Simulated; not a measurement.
# Se2CrCu, PBE: a self-consistent calculation at fixed positions

Program: an electronic-structure code (development build), plane waves with its own PAW datasets. The cell matches entry 1534299 of the Crystallography Open Database, at 1.024 times its volume per atom.

## Input

Lengths are in Å, energies in eV and positions fractional. Keys for the starting density, mixing and convergence are left out.

```yaml
crystal:
  lattice:
    - [3.705301, 0.0, 0.0]
    - [-1.85265, 3.208885, 0.0]
    - [-1.85265, 1.069628, 6.508135]
  atoms:
    - { symbol: Se, position: [0.261, 0.739, 0.783] }
    - { symbol: Cr, position: [0.0, 0.0, 0.0] }
    - { symbol: Cu, position: [0.144, 0.856, 0.432] }
    - { symbol: Se, position: [0.739, 0.261, 0.217] }
kpoints:
  mp_grid: { grid: [6, 6, 3], shift: [0.5, 0.5, 0.0] }
magnetization:
  spin_polarized: false
scf:
  occupations: { method: fermi_dirac }
  lower_state_search: "off"
hamiltonian:
  pseudopotentials: { kind: paw }
  xc: pbe
basis:
  ecutwfc: 420
```

## Result

- Free energy: -20941.3705 eV per cell, -5235.3426 eV per atom (its zero depends on the PAW datasets)
- Energy extrapolated to zero smearing: -20941.2625 eV per cell
- Valence electrons: 65
- k-points at the start of the run: 33
- Spin: not polarised

Electrons near each atom are the smooth valence density's integral over a sphere (radii in Å: Se 1.40, Cr 1.40, Cu 1.40). The spheres may overlap, only waves up to 11 Å⁻¹ are summed, and the values aren't ionic charges.

| Atom | Electrons |
|---|---|
| Se 1 | 15.13 |
| Cr 2 | 13.26 |
| Cu 3 | 18.53 |
| Se 4 | 15.15 |

Long-wave Fourier components of the smooth valence density, as its integral over the cell times exp(-iG·r), in electrons:

| h k l | d, Å | Re | Im |
|---|---|---|---|
| 0 0 1 | 6.508 | 2.45 | -7.32 |
| 0 0 2 | 3.254 | -1.21 | 11.3 |
| 1 0 0 | 3.166 | 17.3 | -11.7 |
| 1 -1 -1 | 3.166 | 17.3 | 11.7 |
| 0 1 0 | 3.166 | 17.3 | 11.7 |
| 1 0 -1 | 3.048 | -15.8 | 14.2 |
| 1 -1 0 | 3.048 | -15.8 | -14.2 |
| 0 1 1 | 3.048 | -15.8 | -14.2 |
| 1 0 1 | 2.681 | 15.7 | 6.32 |
| 1 -1 -2 | 2.681 | 15.7 | -6.32 |
| 0 1 -1 | 2.681 | 15.7 | -6.32 |
| 1 0 -2 | 2.479 | -0.78 | -12.9 |
| 1 -1 1 | 2.479 | -0.78 | 12.9 |
| 0 1 2 | 2.479 | -0.78 | 12.9 |

This state isn't known to be the ground state.
